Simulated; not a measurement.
# Li2S2H2, PBE: a self-consistent calculation at fixed positions

Program: an electronic-structure code (development build), plane waves with its own PAW datasets. The cell is strained, with displaced atoms. It was generated, and needn't be a real material.

## Input

Lengths are in Å, energies in eV and positions fractional. Keys for the starting density, mixing and convergence are left out.

```yaml
crystal:
  lattice:
    - [-6.215152, 0.015338, 0.121188]
    - [-0.047277, -2.801505, 2.839126]
    - [-0.061273, 2.797479, 2.835025]
  atoms:
    - { symbol: Li, position: [0.498443, 0.501499, 0.509441] }
    - { symbol: Li, position: [0.007241, 0.499855, 0.503734] }
    - { symbol: S, position: [0.252637, 0.474229, 0.002249] }
    - { symbol: S, position: [0.746782, 0.006428, 0.472618] }
    - { symbol: H, position: [0.746671, 0.978734, 0.126004] }
    - { symbol: H, position: [0.24774, 0.133566, 0.987505] }
kpoints:
  mp_grid: { grid: [3, 5, 5], shift: [0.0, 0.5, 0.0] }
magnetization:
  spin_polarized: false
scf:
  occupations: { method: fermi_dirac }
  lower_state_search: "off"
hamiltonian:
  pseudopotentials: { kind: paw }
  xc: pbe
basis:
  ecutwfc: 420
```

## Result

- Free energy: -2249.8656 eV per cell, -374.9776 eV per atom (its zero depends on the PAW datasets)
- Energy extrapolated to zero smearing: -2249.8656 eV per cell
- Valence electrons: 20
- k-points at the start of the run: 38
- Spin: not polarised

Electrons near each atom are the smooth valence density's integral over a sphere (radii in Å: Li 1.40, S 1.32, H 0.66). The spheres may overlap, only waves up to 11 Å⁻¹ are summed, and the values aren't ionic charges.

| Atom | Electrons |
|---|---|
| Li 1 | 2.72 |
| Li 2 | 2.68 |
| S 3 | 5.52 |
| S 4 | 5.48 |
| H 5 | 0.71 |
| H 6 | 0.74 |

Long-wave Fourier components of the smooth valence density, as its integral over the cell times exp(-iG·r), in electrons:

| h k l | d, Å | Re | Im |
|---|---|---|---|
| 1 0 0 | 6.212 | -0.20 | -0.13 |
| 0 1 0 | 3.987 | -3.12 | -1.25 |
| 0 0 1 | 3.981 | -3.06 | -1.05 |
| 1 0 1 | 3.400 | 1.11 | -6.60 |
| 1 1 0 | 3.392 | -1.04 | 6.75 |
| 1 -1 0 | 3.320 | 0.98 | 6.56 |
| 1 0 -1 | 3.306 | -1.04 | -6.22 |
| 2 0 0 | 3.106 | -2.94 | -0.20 |
| 0 1 1 | 2.836 | -0.42 | -1.68 |
| 0 1 -1 | 2.800 | -0.39 | 0.22 |
| 1 1 1 | 2.618 | -0.01 | 0.03 |
| 1 -1 1 | 2.557 | 1.71 | 0.00 |
| 1 1 -1 | 2.547 | -1.57 | -0.14 |
| 1 -1 -1 | 2.543 | 0.15 | -0.17 |

This state isn't known to be the ground state.
